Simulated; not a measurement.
# Tb2Sb3AsCl2O8, PBE: a self-consistent calculation at fixed positions

Program: an electronic-structure code (development build), plane waves with its own PAW datasets. The cell is a crystal's, with a point defect. It was generated, and needn't be a real material.

## Input

Lengths are in Å, energies in eV and positions fractional. Keys for the starting density, mixing and convergence are left out.

```yaml
crystal:
  lattice:
    - [7.681889, 0.008039, 0.067792]
    - [0.00402, 3.84905, -0.051231]
    - [0.07821, -0.118208, 8.863271]
  atoms:
    - { symbol: Tb, position: [0.985129, 0.009141, 0.996924] }
    - { symbol: Tb, position: [0.488665, 0.005768, 0.996117] }
    - { symbol: Sb, position: [0.245994, 0.491807, 0.719239] }
    - { symbol: As, position: [0.751083, 0.517042, 0.715329] }
    - { symbol: Sb, position: [0.261186, 0.531184, 0.283079] }
    - { symbol: Sb, position: [0.751845, 0.509479, 0.284137] }
    - { symbol: Cl, position: [0.997656, 0.986662, 0.503515] }
    - { symbol: Cl, position: [0.484407, 0.981998, 0.507159] }
    - { symbol: O, position: [0.237862, 0.015846, 0.840831] }
    - { symbol: O, position: [0.753265, 0.990518, 0.847749] }
    - { symbol: O, position: [0.98899, 0.505066, 0.84452] }
    - { symbol: O, position: [0.496463, 0.483446, 0.844071] }
    - { symbol: O, position: [0.248697, 0.009375, 0.149375] }
    - { symbol: O, position: [0.751929, 0.99164, 0.14683] }
    - { symbol: O, position: [0.990408, 0.473528, 0.15698] }
    - { symbol: O, position: [0.498506, 0.489794, 0.159546] }
kpoints:
  mp_grid: { grid: [3, 5, 2], shift: [0.5, 0.5, 0.5] }
magnetization:
  spin_polarized: false
scf:
  occupations: { method: fermi_dirac }
  lower_state_search: "off"
hamiltonian:
  pseudopotentials: { kind: paw }
  xc: pbe
basis:
  ecutwfc: 420
```

## Result

- Free energy: -50893.3726 eV per cell, -3180.8358 eV per atom (its zero depends on the PAW datasets)
- Energy extrapolated to zero smearing: -50892.6895 eV per cell
- Valence electrons: 160
- k-points at the start of the run: 15
- Spin: not polarised

Electrons near each atom are the smooth valence density's integral over a sphere (radii in Å: Tb 1.40, Sb 1.40, As 1.40, Cl 1.28, O 0.95). The spheres may overlap, only waves up to 11 Å⁻¹ are summed, and the values aren't ionic charges.

| Atom | Electrons |
|---|---|
| Tb 1 | 17.02 |
| Tb 2 | 16.94 |
| Sb 3 | 12.89 |
| As 4 | 13.48 |
| Sb 5 | 12.86 |
| Sb 6 | 12.87 |
| Cl 7 | 6.15 |
| Cl 8 | 6.16 |
| O 9 | 5.68 |
| O 10 | 5.59 |
| O 11 | 5.63 |
| O 12 | 5.62 |
| O 13 | 5.65 |
| O 14 | 5.66 |
| O 15 | 5.66 |
| O 16 | 5.68 |

Long-wave Fourier components of the smooth valence density, as its integral over the cell times exp(-iG·r), in electrons:

| h k l | d, Å | Re | Im |
|---|---|---|---|
| 0 0 1 | 8.860 | 37.1 | 1.71 |
| 1 0 0 | 7.681 | 0.33 | 0.81 |
| 1 0 1 | 5.855 | 0.15 | 2.24 |
| 1 0 -1 | 5.753 | 0.77 | -0.31 |
| 0 0 2 | 4.430 | -17.4 | 0.26 |
| 1 0 2 | 3.867 | 0.72 | -0.27 |
| 0 1 0 | 3.848 | -5.29 | 1.16 |
| 2 0 0 | 3.841 | -5.94 | 7.92 |
| 1 0 -2 | 3.808 | -0.31 | -0.24 |
| 0 1 -1 | 3.564 | 25.3 | -3.79 |
| 2 0 1 | 3.547 | 27.3 | 3.18 |
| 2 0 -1 | 3.501 | 23.0 | 4.18 |
| 0 1 1 | 3.496 | 27.7 | -3.54 |
| 1 1 0 | 3.444 | -0.69 | -2.03 |

This state isn't known to be the ground state.
